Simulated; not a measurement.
# Hg6Si2O7, a composed functional: a self-consistent calculation at fixed positions

Program: an electronic-structure code (development build), plane waves with its own PAW datasets. The cell is strained, with displaced atoms. It was generated, and needn't be a real material.

## Input

Lengths are in Å, energies in eV and positions fractional. Keys for the starting density, mixing and convergence are left out.

```yaml
crystal:
  lattice:
    - [5.959048, 3.893493, 0.003865]
    - [5.959129, -3.893617, 0.00374]
    - [2.24526, -0.000113, -5.658231]
  atoms:
    - { symbol: Hg, position: [0.102187, 0.121851, 0.951552] }
    - { symbol: Hg, position: [0.88607, 0.883507, 0.036253] }
    - { symbol: Hg, position: [0.362646, 0.871304, 0.43302] }
    - { symbol: Hg, position: [0.127011, 0.644595, 0.546094] }
    - { symbol: Hg, position: [0.666752, 0.103788, 0.579911] }
    - { symbol: Hg, position: [0.866265, 0.371149, 0.432003] }
    - { symbol: Si, position: [0.641107, 0.657538, 0.894781] }
    - { symbol: Si, position: [0.323279, 0.343292, 0.106167] }
    - { symbol: O, position: [0.316561, 0.303542, 0.883771] }
    - { symbol: O, position: [0.694421, 0.695199, 0.113884] }
    - { symbol: O, position: [0.475703, 0.154615, 0.245133] }
    - { symbol: O, position: [0.849665, 0.52309, 0.729319] }
    - { symbol: O, position: [0.512643, 0.877072, 0.712545] }
    - { symbol: O, position: [0.148608, 0.483168, 0.281518] }
    - { symbol: O, position: [0.499621, 0.485925, 0.027822] }
kpoints:
  mp_grid: { grid: [3, 3, 3], shift: [0.0, 0.0, 0.5] }
magnetization:
  spin_polarized: false
scf:
  occupations: { method: gaussian, width: 0.0348 }
  lower_state_search: "off"
hamiltonian:
  pseudopotentials: { kind: paw }
  xc: { exchange: r2scan, correlation: pbesol }
basis:
  ecutwfc: 500
```

## Result

- Free energy: -88325.0006 eV per cell, -5888.3334 eV per atom (its zero depends on the PAW datasets)
- Energy extrapolated to zero smearing: -88325.0006 eV per cell
- Valence electrons: 170
- k-points at the start of the run: 14
- Spin: not polarised

Electrons near each atom are the smooth valence density's integral over a sphere (radii in Å: Hg 1.40, Si 1.40, O 0.95). The spheres may overlap, only waves up to 11 Å⁻¹ are summed, and the values aren't ionic charges.

| Atom | Electrons |
|---|---|
| Hg 1 | 18.51 |
| Hg 2 | 18.56 |
| Hg 3 | 18.54 |
| Hg 4 | 18.57 |
| Hg 5 | 18.56 |
| Hg 6 | 18.53 |
| Si 7 | 6.50 |
| Si 8 | 8.01 |
| O 9 | 5.91 |
| O 10 | 5.83 |
| O 11 | 5.86 |
| O 12 | 5.81 |
| O 13 | 5.79 |
| O 14 | 5.87 |
| O 15 | 5.85 |

Long-wave Fourier components of the smooth valence density, as the integral over the cell of the density times exp(-iG·r), in electrons:

| h k l | d, Å | Re | Im |
|---|---|---|---|
| 0 1 0 | 6.371 | 12.5 | 1.66 |
| 1 0 0 | 6.371 | 13.7 | 2.79 |
| 0 0 1 | 5.660 | -14.6 | -0.77 |
| 1 1 0 | 5.540 | -7.65 | 1.18 |
| 1 1 1 | 4.981 | -6.72 | 1.24 |
| 0 1 1 | 4.761 | 13.8 | 0.50 |
| 1 0 1 | 4.761 | 6.41 | 1.26 |
| 1 -1 0 | 3.894 | -20.7 | 2.90 |
| 1 0 -1 | 3.846 | 12.3 | -0.65 |
| 0 1 -1 | 3.846 | 9.27 | -10.2 |
| 1 2 1 | 3.414 | -6.51 | -0.95 |
| 2 1 1 | 3.414 | -3.30 | -6.89 |
| 1 1 -1 | 3.385 | 2.20 | 1.80 |
| 1 2 0 | 3.337 | -3.18 | 1.90 |

This state isn't known to be the ground state.
